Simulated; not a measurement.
# Fe2Ni4Ge8, r2SCAN: a self-consistent calculation at fixed positions

Program: an electronic-structure code (development build), plane waves with its own PAW datasets. The cell is a known structure type with other elements put in, at an estimated volume. It was generated, and needn't be a real material.

## Input

Lengths are in Å, energies in eV and positions fractional. Keys for the starting density, mixing and convergence are left out.

```yaml
crystal:
  lattice:
    - [0.0, 4.505593, 4.505593]
    - [4.505593, 0.0, 4.505593]
    - [4.505593, 4.505593, 0.0]
  atoms:
    - { symbol: Fe, position: [0.125, 0.125, 0.125] }
    - { symbol: Fe, position: [0.875, 0.875, 0.875] }
    - { symbol: Ni, position: [0.5, 0.5, 0.5] }
    - { symbol: Ni, position: [0.0, 0.5, 0.5] }
    - { symbol: Ni, position: [0.5, 0.5, 0.0] }
    - { symbol: Ni, position: [0.5, 0.0, 0.5] }
    - { symbol: Ge, position: [0.259, 0.259, 0.259] }
    - { symbol: Ge, position: [0.277, 0.741, 0.741] }
    - { symbol: Ge, position: [0.259, 0.259, 0.723] }
    - { symbol: Ge, position: [0.741, 0.277, 0.741] }
    - { symbol: Ge, position: [0.723, 0.259, 0.259] }
    - { symbol: Ge, position: [0.741, 0.741, 0.741] }
    - { symbol: Ge, position: [0.259, 0.723, 0.259] }
    - { symbol: Ge, position: [0.741, 0.741, 0.277] }
kpoints:
  mp_grid: { grid: [4, 4, 4], shift: [0.0, 0.0, 0.0] }
magnetization:
  spin_polarized: false
scf:
  occupations: { method: cold, width: 0.0144 }
  lower_state_search: "off"
hamiltonian:
  pseudopotentials: { kind: paw }
  xc: r2scan
basis:
  ecutwfc: 500
```

## Result

- Free energy: -66762.6964 eV per cell, -4768.7640 eV per atom (its zero depends on the PAW datasets)
- Energy extrapolated to zero smearing: -66762.6964 eV per cell
- Valence electrons: 216
- k-points at the start of the run: 8
- Spin: not polarised

Electrons near each atom are the smooth valence density's integral over a sphere (radii in Å: Fe 1.40, Ni 1.38, Ge 1.40). The spheres may overlap, only waves up to 11 Å⁻¹ are summed, and the values aren't ionic charges.

| Atom | Electrons |
|---|---|
| Fe 1 | 16.90 |
| Fe 2 | 16.90 |
| Ni 3 | 18.93 |
| Ni 4 | 18.93 |
| Ni 5 | 18.93 |
| Ni 6 | 18.93 |
| Ge 7 | 13.79 |
| Ge 8 | 13.79 |
| Ge 9 | 13.79 |
| Ge 10 | 13.79 |
| Ge 11 | 13.79 |
| Ge 12 | 13.79 |
| Ge 13 | 13.79 |
| Ge 14 | 13.79 |

Long-wave Fourier components of the smooth valence density, as its integral over the cell times exp(-iG·r), in electrons:

| h k l | d, Å | Re | Im |
|---|---|---|---|
| 0 1 0 | 5.203 | -20.6 | 0.00 |
| 1 0 0 | 5.203 | -20.6 | 0.00 |
| 1 1 1 | 5.203 | 20.6 | 0.00 |
| 0 0 1 | 5.203 | -20.6 | 0.00 |
| 1 2 1 | 3.186 | -25.0 | 0.00 |
| 1 -1 0 | 3.186 | 25.0 | 0.00 |
| 2 1 1 | 3.186 | -25.0 | 0.00 |
| 0 1 -1 | 3.186 | 25.0 | 0.00 |
| 1 0 -1 | 3.186 | 25.0 | 0.00 |
| 1 1 2 | 3.186 | -25.0 | 0.00 |
| 0 2 1 | 2.717 | -39.3 | 0.00 |
| 1 2 0 | 2.717 | -39.3 | 0.00 |
| 1 2 2 | 2.717 | -39.3 | 0.00 |
| 1 -1 1 | 2.717 | 39.3 | 0.00 |

This state isn't known to be the ground state.
